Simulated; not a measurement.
# Se4HgIn2, PBE: a self-consistent calculation at fixed positions

Program: an electronic-structure code (development build), plane waves with its own PAW datasets. The cell is strained, with displaced atoms. It was generated, and needn't be a real material.

## Input

Lengths are in Å, energies in eV and positions fractional. Keys for the starting density, mixing and convergence are left out.

```yaml
crystal:
  lattice:
    - [-0.001824, 5.605804, -0.006741]
    - [5.60423, -0.001824, 0.000408]
    - [2.800785, 2.80889, -5.732373]
  atoms:
    - { symbol: Se, position: [0.325661, 0.423115, 0.739666] }
    - { symbol: Se, position: [0.58467, 0.08694, 0.271542] }
    - { symbol: Se, position: [0.901035, 0.84433, 0.707881] }
    - { symbol: Se, position: [0.087618, 0.566486, 0.324206] }
    - { symbol: Hg, position: [0.972597, 0.057497, 0.005616] }
    - { symbol: In, position: [0.6928, 0.256509, 0.518348] }
    - { symbol: In, position: [0.48421, 0.51166, 0.964949] }
kpoints:
  mp_grid: { grid: [4, 4, 3], shift: [0.0, 0.0, 0.5] }
magnetization:
  spin_polarized: false
scf:
  occupations: { method: fermi_dirac }
  lower_state_search: "off"
hamiltonian:
  pseudopotentials: { kind: paw }
  xc: pbe
basis:
  ecutwfc: 420
```

## Result

- Free energy: -46885.8334 eV per cell, -6697.9762 eV per atom (its zero depends on the PAW datasets)
- Energy extrapolated to zero smearing: -46885.8332 eV per cell
- Valence electrons: 110
- k-points at the start of the run: 26
- Spin: not polarised

Electrons near each atom are the smooth valence density's integral over a sphere (radii in Å: Se 1.40, Hg 1.40, In 1.40). The spheres may overlap, only waves up to 11 Å⁻¹ are summed, and the values aren't ionic charges.

| Atom | Electrons |
|---|---|
| Se 1 | 15.41 |
| Se 2 | 15.29 |
| Se 3 | 15.01 |
| Se 4 | 15.11 |
| Hg 5 | 18.83 |
| In 6 | 11.74 |
| In 7 | 11.68 |

Long-wave Fourier components of the smooth valence density, as the integral over the cell of the density times exp(-iG·r), in electrons:

| h k l | d, Å | Re | Im |
|---|---|---|---|
| 0 0 1 | 5.729 | 4.09 | 3.99 |
| 1 0 1 | 5.040 | 7.83 | -4.19 |
| 0 1 0 | 5.035 | -0.49 | -11.9 |
| 0 1 1 | 5.034 | 2.81 | -6.97 |
| 1 0 0 | 5.031 | 7.33 | 7.06 |
| 1 -1 0 | 3.965 | 10.5 | 9.97 |
| 1 1 1 | 3.962 | 14.1 | -1.39 |
| 1 -1 1 | 3.263 | 28.6 | 53.0 |
| 1 1 2 | 3.261 | 34.5 | -42.3 |
| 1 -1 -1 | 3.257 | 31.1 | -30.7 |
| 1 1 0 | 3.256 | 16.3 | 42.7 |
| 1 0 2 | 3.160 | 11.3 | 8.47 |
| 0 1 -1 | 3.156 | 12.0 | 6.70 |
| 0 1 2 | 3.156 | 5.58 | -23.3 |

This state isn't known to be the ground state.
